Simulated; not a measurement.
# F6YCs2Na, PBE: a self-consistent calculation at fixed positions

Program: an electronic-structure code (development build), plane waves with its own PAW datasets. The cell matches entry 1539464 of the Crystallography Open Database, at 0.990 times its volume per atom.

## Input

Lengths are in Å, energies in eV and positions fractional. Keys for the starting density, mixing and convergence are left out.

```yaml
crystal:
  lattice:
    - [0.0, 4.522803, 4.522803]
    - [4.522803, 0.0, 4.522803]
    - [4.522803, 4.522803, 0.0]
  atoms:
    - { symbol: F, position: [0.75, 0.25, 0.25] }
    - { symbol: F, position: [0.25, 0.75, 0.25] }
    - { symbol: F, position: [0.25, 0.75, 0.75] }
    - { symbol: F, position: [0.75, 0.25, 0.75] }
    - { symbol: F, position: [0.25, 0.25, 0.75] }
    - { symbol: F, position: [0.75, 0.75, 0.25] }
    - { symbol: "Y", position: [0.0, 0.0, 0.0] }
    - { symbol: Cs, position: [0.25, 0.25, 0.25] }
    - { symbol: Cs, position: [0.75, 0.75, 0.75] }
    - { symbol: Na, position: [0.5, 0.5, 0.5] }
kpoints:
  mp_grid: { grid: [4, 4, 4], shift: [0.0, 0.0, 0.0] }
magnetization:
  spin_polarized: false
scf:
  occupations: { method: fermi_dirac }
  lower_state_search: "off"
hamiltonian:
  pseudopotentials: { kind: paw }
  xc: pbe
basis:
  ecutwfc: 420
```

## Result

- Free energy: -21543.1726 eV per cell, -2154.3173 eV per atom (its zero depends on the PAW datasets)
- Energy extrapolated to zero smearing: -21543.1726 eV per cell
- Valence electrons: 80
- k-points at the start of the run: 8
- Spin: not polarised

Electrons near each atom are the smooth valence density's integral over a sphere (radii in Å: F 0.96, Y 1.40, Cs 1.40, Na 1.40). The spheres may overlap, only waves up to 11 Å⁻¹ are summed, and the values aren't ionic charges.

| Atom | Electrons |
|---|---|
| F 1 | 6.70 |
| F 2 | 6.70 |
| F 3 | 6.70 |
| F 4 | 6.70 |
| F 5 | 6.70 |
| F 6 | 6.70 |
| Y 7 | 8.86 |
| Cs 8 | 6.70 |
| Cs 9 | 6.70 |
| Na 10 | 8.49 |

Long-wave Fourier components of the smooth valence density, as its integral over the cell times exp(-iG·r), in electrons:

| h k l | d, Å | Re | Im |
|---|---|---|---|
| 0 0 1 | 5.223 | 0.10 | 0.00 |
| 0 1 0 | 5.223 | 0.10 | 0.00 |
| 1 0 0 | 5.223 | 0.10 | 0.00 |
| 1 1 1 | 5.223 | 0.10 | 0.00 |
| 0 1 1 | 4.523 | 17.2 | 0.00 |
| 1 0 1 | 4.523 | 17.2 | 0.00 |
| 1 1 0 | 4.523 | 17.2 | 0.00 |
| 0 1 -1 | 3.198 | 7.76 | 0.00 |
| 1 0 -1 | 3.198 | 7.76 | 0.00 |
| 1 1 2 | 3.198 | 7.76 | 0.00 |
| 1 -1 0 | 3.198 | 7.76 | 0.00 |
| 1 2 1 | 3.198 | 7.76 | 0.00 |
| 2 1 1 | 3.198 | 7.76 | 0.00 |
| 0 1 2 | 2.727 | -1.70 | 0.00 |

This state isn't known to be the ground state.
